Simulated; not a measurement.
# GeS3LiNa2, r2SCAN: a self-consistent calculation at fixed positions

Program: an electronic-structure code (development build), plane waves with its own PAW datasets. The cell is a stack of two films. It was generated, and needn't be a real material.

## Input

Lengths are in Å, energies in eV and positions fractional. Keys for the starting density, mixing and convergence are left out.

```yaml
crystal:
  lattice:
    - [4.111383, -0.011417, 0.069394]
    - [2.065577, -3.51729, 0.052918]
    - [0.175571, -0.053232, 10.279801]
  atoms:
    - { symbol: Ge, position: [0.682989, 0.401523, 0.173493] }
    - { symbol: S, position: [0.022511, 0.720582, 0.261911] }
    - { symbol: S, position: [0.378923, 0.035683, 0.06562] }
    - { symbol: Li, position: [0.722086, 0.356696, 0.385545] }
    - { symbol: Na, position: [0.297698, 0.956793, 0.835197] }
    - { symbol: Na, position: [0.615759, 0.2797, 0.599306] }
    - { symbol: S, position: [0.941269, 0.598451, 0.718954] }
kpoints:
  mp_grid: { grid: [5, 5, 2], shift: [0.5, 0.0, 0.5] }
magnetization:
  spin_polarized: false
scf:
  occupations: { method: fermi_dirac, width: 0.0406 }
  lower_state_search: "off"
hamiltonian:
  pseudopotentials: { kind: paw }
  xc: r2scan
basis:
  ecutwfc: 500
```

## Result

- Free energy: -10205.2582 eV per cell, -1457.8940 eV per atom (its zero depends on the PAW datasets)
- Energy extrapolated to zero smearing: -10205.2480 eV per cell
- Valence electrons: 53
- k-points at the start of the run: 25
- Spin: not polarised

Electrons near each atom are the smooth valence density's integral over a sphere (radii in Å: Ge 1.40, S 1.32, Li 1.40, Na 1.40). The spheres may overlap, only waves up to 11 Å⁻¹ are summed, and the values aren't ionic charges.

| Atom | Electrons |
|---|---|
| Ge 1 | 12.83 |
| S 2 | 5.34 |
| S 3 | 5.28 |
| Li 4 | 2.77 |
| Na 5 | 8.50 |
| Na 6 | 8.39 |
| S 7 | 5.33 |

Long-wave Fourier components of the smooth valence density, as its integral over the cell times exp(-iG·r), in electrons:

| h k l | d, Å | Re | Im |
|---|---|---|---|
| 0 0 1 | 10.275 | 5.19 | -3.39 |
| 0 0 2 | 5.138 | -13.9 | -12.6 |
| 1 1 0 | 3.555 | 9.64 | -6.49 |
| 1 0 0 | 3.539 | -7.78 | 7.82 |
| 0 1 0 | 3.511 | -4.31 | -8.00 |
| 0 0 3 | 3.425 | -10.1 | 4.14 |
| 1 1 1 | 3.396 | -3.57 | -18.5 |
| 1 0 1 | 3.371 | 8.56 | -6.60 |
| 0 1 1 | 3.333 | 2.03 | 13.5 |
| 1 1 -1 | 3.325 | -3.59 | -2.86 |
| 1 0 -1 | 3.321 | -11.5 | -6.22 |
| 0 1 -1 | 3.312 | 7.80 | -6.33 |
| 1 1 2 | 2.972 | 3.51 | -4.54 |
| 1 0 2 | 2.948 | 9.84 | 4.58 |

This state isn't known to be the ground state.
